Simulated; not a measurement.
# GeMn3Cr4As2, PBE: a self-consistent calculation at fixed positions

Program: an electronic-structure code (development build), plane waves with its own PAW datasets. The cell is a stack of two films. It was generated, and needn't be a real material.

## Input

Lengths are in Å, energies in eV and positions fractional. Keys for the starting density, mixing and convergence are left out.

```yaml
crystal:
  lattice:
    - [3.70746, -0.044094, -0.00834]
    - [-0.044094, 3.720222, -0.047838]
    - [-0.024276, -0.139248, 10.594417]
  atoms:
    - { symbol: Ge, position: [0.191395, 0.23708, 0.279248] }
    - { symbol: Mn, position: [0.693967, 0.19974, 0.095117] }
    - { symbol: Mn, position: [0.700134, 0.721776, 0.279596] }
    - { symbol: Mn, position: [0.194477, 0.727799, 0.088107] }
    - { symbol: Cr, position: [0.385773, 0.427214, 0.676133] }
    - { symbol: Cr, position: [0.91531, 0.927449, 0.682594] }
    - { symbol: Cr, position: [0.911968, 0.404766, 0.50227] }
    - { symbol: Cr, position: [0.414478, 0.921623, 0.871156] }
    - { symbol: As, position: [0.899791, 0.42853, 0.83737] }
    - { symbol: As, position: [0.405411, 0.920569, 0.532517] }
kpoints:
  mp_grid: { grid: [5, 5, 2], shift: [0.0, 0.0, 0.5] }
magnetization:
  spin_polarized: false
scf:
  occupations: { method: fermi_dirac }
  lower_state_search: "off"
hamiltonian:
  pseudopotentials: { kind: paw }
  xc: pbe
basis:
  ecutwfc: 420
```

## Result

- Free energy: -39210.6616 eV per cell, -3921.0662 eV per atom (its zero depends on the PAW datasets)
- Energy extrapolated to zero smearing: -39210.3567 eV per cell
- Valence electrons: 145
- k-points at the start of the run: 25
- Spin: not polarised

Electrons near each atom are the smooth valence density's integral over a sphere (radii in Å: Ge 1.40, Mn 1.40, Cr 1.40, As 1.40). The spheres may overlap, only waves up to 11 Å⁻¹ are summed, and the values aren't ionic charges.

| Atom | Electrons |
|---|---|
| Ge 1 | 13.07 |
| Mn 2 | 14.42 |
| Mn 3 | 14.46 |
| Mn 4 | 14.41 |
| Cr 5 | 13.94 |
| Cr 6 | 13.91 |
| Cr 7 | 13.45 |
| Cr 8 | 13.34 |
| As 9 | 14.40 |
| As 10 | 14.54 |

Long-wave Fourier components of the smooth valence density, as its integral over the cell times exp(-iG·r), in electrons:

| h k l | d, Å | Re | Im |
|---|---|---|---|
| 0 0 1 | 10.592 | -3.18 | 6.25 |
| 0 0 2 | 5.296 | -10.8 | -15.7 |
| 0 1 0 | 3.719 | 1.16 | 0.78 |
| 1 0 0 | 3.707 | 1.08 | -0.10 |
| 0 1 -1 | 3.538 | 2.28 | 2.13 |
| 0 0 3 | 3.531 | -10.1 | 5.73 |
| 1 0 -1 | 3.504 | -3.70 | 0.29 |
| 1 0 1 | 3.493 | 0.66 | 1.31 |
| 0 1 1 | 3.480 | 2.37 | 2.33 |
| 0 1 -2 | 3.081 | 4.40 | 5.89 |
| 1 0 -2 | 3.044 | -0.15 | -5.92 |
| 1 0 2 | 3.030 | -8.06 | -1.71 |
| 0 1 2 | 3.007 | 5.83 | -3.72 |
| 1 -1 0 | 2.657 | -19.3 | 1.88 |

This state isn't known to be the ground state.
